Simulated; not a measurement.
# Br2Sb4Sr2Bi2, PBE: a self-consistent calculation at fixed positions

Program: an electronic-structure code (development build), plane waves with its own PAW datasets. The cell is a known structure type with other elements put in, at an estimated volume. It was generated, and needn't be a real material.

## Input

Lengths are in Å, energies in eV and positions fractional. Keys for the starting density, mixing and convergence are left out.

```yaml
crystal:
  lattice:
    - [6.306782, 0.0, 0.0]
    - [3.153391, -7.267894, 0.0]
    - [0.0, 0.0, -6.160719]
  atoms:
    - { symbol: Br, position: [0.7445, 0.511, 0.75] }
    - { symbol: Br, position: [0.2555, 0.489, 0.25] }
    - { symbol: Sb, position: [0.247, 0.0, 0.0] }
    - { symbol: Sb, position: [0.753, 0.0, 0.5] }
    - { symbol: Sb, position: [0.753, 0.0, 0.0] }
    - { symbol: Sb, position: [0.247, 0.0, 0.5] }
    - { symbol: Sr, position: [0.405, 0.19, 0.75] }
    - { symbol: Sr, position: [0.595, 0.81, 0.25] }
    - { symbol: Bi, position: [0.0739, 0.8522, 0.75] }
    - { symbol: Bi, position: [0.9261, 0.1478, 0.25] }
kpoints:
  mp_grid: { grid: [3, 3, 3], shift: [0.0, 0.0, 0.0] }
magnetization:
  spin_polarized: false
scf:
  occupations: { method: cold, width: 0.0156 }
  lower_state_search: "off"
hamiltonian:
  pseudopotentials: { kind: paw }
  xc: pbe
basis:
  ecutwfc: 420
```

## Result

- Free energy: -63366.8620 eV per cell, -6336.6862 eV per atom (its zero depends on the PAW datasets)
- Energy extrapolated to zero smearing: -63366.8611 eV per cell
- Valence electrons: 124
- k-points at the start of the run: 8
- Spin: not polarised

Electrons near each atom are the smooth valence density's integral over a sphere (radii in Å: Br 1.40, Sb 1.40, Sr 1.40, Bi 1.40). The spheres may overlap, only waves up to 11 Å⁻¹ are summed, and the values aren't ionic charges.

| Atom | Electrons |
|---|---|
| Br 1 | 6.01 |
| Br 2 | 6.01 |
| Sb 3 | 13.90 |
| Sb 4 | 13.90 |
| Sb 5 | 13.90 |
| Sb 6 | 13.90 |
| Sr 7 | 8.62 |
| Sr 8 | 8.62 |
| Bi 9 | 13.59 |
| Bi 10 | 13.59 |

Long-wave Fourier components of the smooth valence density, as its integral over the cell times exp(-iG·r), in electrons:

| h k l | d, Å | Re | Im |
|---|---|---|---|
| 0 1 0 | 7.268 | 63.6 | 0.00 |
| 1 0 0 | 5.786 | 9.54 | 0.00 |
| 1 1 0 | 5.786 | 9.54 | 0.00 |
| 0 1 1 | 4.699 | -5.66 | 0.00 |
| 0 1 -1 | 4.699 | 5.66 | 0.00 |
| 1 0 1 | 4.217 | 7.33 | 0.00 |
| 1 0 -1 | 4.217 | -7.33 | 0.00 |
| 1 1 1 | 4.217 | -7.33 | 0.00 |
| 1 1 -1 | 4.217 | 7.33 | 0.00 |
| 1 2 0 | 3.842 | 7.46 | 0.00 |
| 1 -1 0 | 3.842 | 7.46 | 0.00 |
| 0 2 0 | 3.634 | 35.3 | 0.00 |
| 1 2 1 | 3.260 | -33.6 | 0.00 |
| 1 2 -1 | 3.260 | 33.6 | 0.00 |

This state isn't known to be the ground state.
